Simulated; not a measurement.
# Mg8Yb4, PBE: a self-consistent calculation at fixed positions

Program: an electronic-structure code (development build), plane waves with its own PAW datasets. The cell is strained, with displaced atoms. It was generated, and needn't be a real material.

## Input

Lengths are in Å, energies in eV and positions fractional. Keys for the starting density, mixing and convergence are left out.

```yaml
crystal:
  lattice:
    - [6.125868, 0.107947, 0.012506]
    - [-2.969449, 5.277804, -0.016864]
    - [0.020262, -0.019852, 9.909978]
  atoms:
    - { symbol: Mg, position: [0.852428, 0.667924, 0.248333] }
    - { symbol: Mg, position: [0.147524, 0.810508, 0.7495] }
    - { symbol: Mg, position: [0.339523, 0.155526, 0.25231] }
    - { symbol: Mg, position: [0.163186, 0.333719, 0.746437] }
    - { symbol: Mg, position: [0.833742, 0.171016, 0.250255] }
    - { symbol: Mg, position: [0.657994, 0.833405, 0.744574] }
    - { symbol: Yb, position: [0.334632, 0.676309, 0.064618] }
    - { symbol: Yb, position: [0.654991, 0.339679, 0.569038] }
    - { symbol: Yb, position: [0.330625, 0.658088, 0.435793] }
    - { symbol: Yb, position: [0.660309, 0.33323, 0.932468] }
    - { symbol: Mg, position: [0.999183, 0.014186, 0.999157] }
    - { symbol: Mg, position: [0.012193, 0.999718, 0.495448] }
kpoints:
  mp_grid: { grid: [4, 4, 2], shift: [0.0, 0.5, 0.5] }
magnetization:
  spin_polarized: false
scf:
  occupations: { method: fermi_dirac }
  lower_state_search: "off"
hamiltonian:
  pseudopotentials: { kind: paw }
  xc: pbe
basis:
  ecutwfc: 420
```

## Result

- Free energy: -70571.9694 eV per cell, -5880.9975 eV per atom (its zero depends on the PAW datasets)
- Energy extrapolated to zero smearing: -70571.7137 eV per cell
- Valence electrons: 176
- k-points at the start of the run: 16
- Spin: not polarised

Electrons near each atom are the smooth valence density's integral over a sphere (radii in Å: Mg 1.40, Yb 1.40). The spheres may overlap, only waves up to 11 Å⁻¹ are summed, and the values aren't ionic charges.

| Atom | Electrons |
|---|---|
| Mg 1 | 8.92 |
| Mg 2 | 8.92 |
| Mg 3 | 8.92 |
| Mg 4 | 8.92 |
| Mg 5 | 8.92 |
| Mg 6 | 8.91 |
| Yb 7 | 21.96 |
| Yb 8 | 21.95 |
| Yb 9 | 21.96 |
| Yb 10 | 21.95 |
| Mg 11 | 8.92 |
| Mg 12 | 8.93 |

Long-wave Fourier components of the smooth valence density, as its integral over the cell times exp(-iG·r), in electrons:

| h k l | d, Å | Re | Im |
|---|---|---|---|
| 0 0 1 | 9.910 | -0.56 | 0.79 |
| 1 0 0 | 5.392 | -16.0 | -1.95 |
| 0 1 0 | 5.329 | -16.7 | 0.46 |
| 1 -1 0 | 5.231 | -15.5 | -2.06 |
| 0 0 2 | 4.955 | 20.5 | -0.67 |
| 1 0 1 | 4.739 | -13.6 | -0.03 |
| 1 0 -1 | 4.733 | 14.1 | 2.93 |
| 0 1 -1 | 4.702 | -10.8 | 2.35 |
| 0 1 1 | 4.686 | 15.3 | -2.56 |
| 1 -1 1 | 4.636 | 9.67 | 2.42 |
| 1 -1 -1 | 4.615 | -15.4 | -0.94 |
| 1 0 2 | 3.651 | -18.4 | -1.22 |
| 1 0 -2 | 3.645 | -19.3 | -3.68 |
| 0 1 -2 | 3.636 | -17.7 | 0.05 |

This state isn't known to be the ground state.
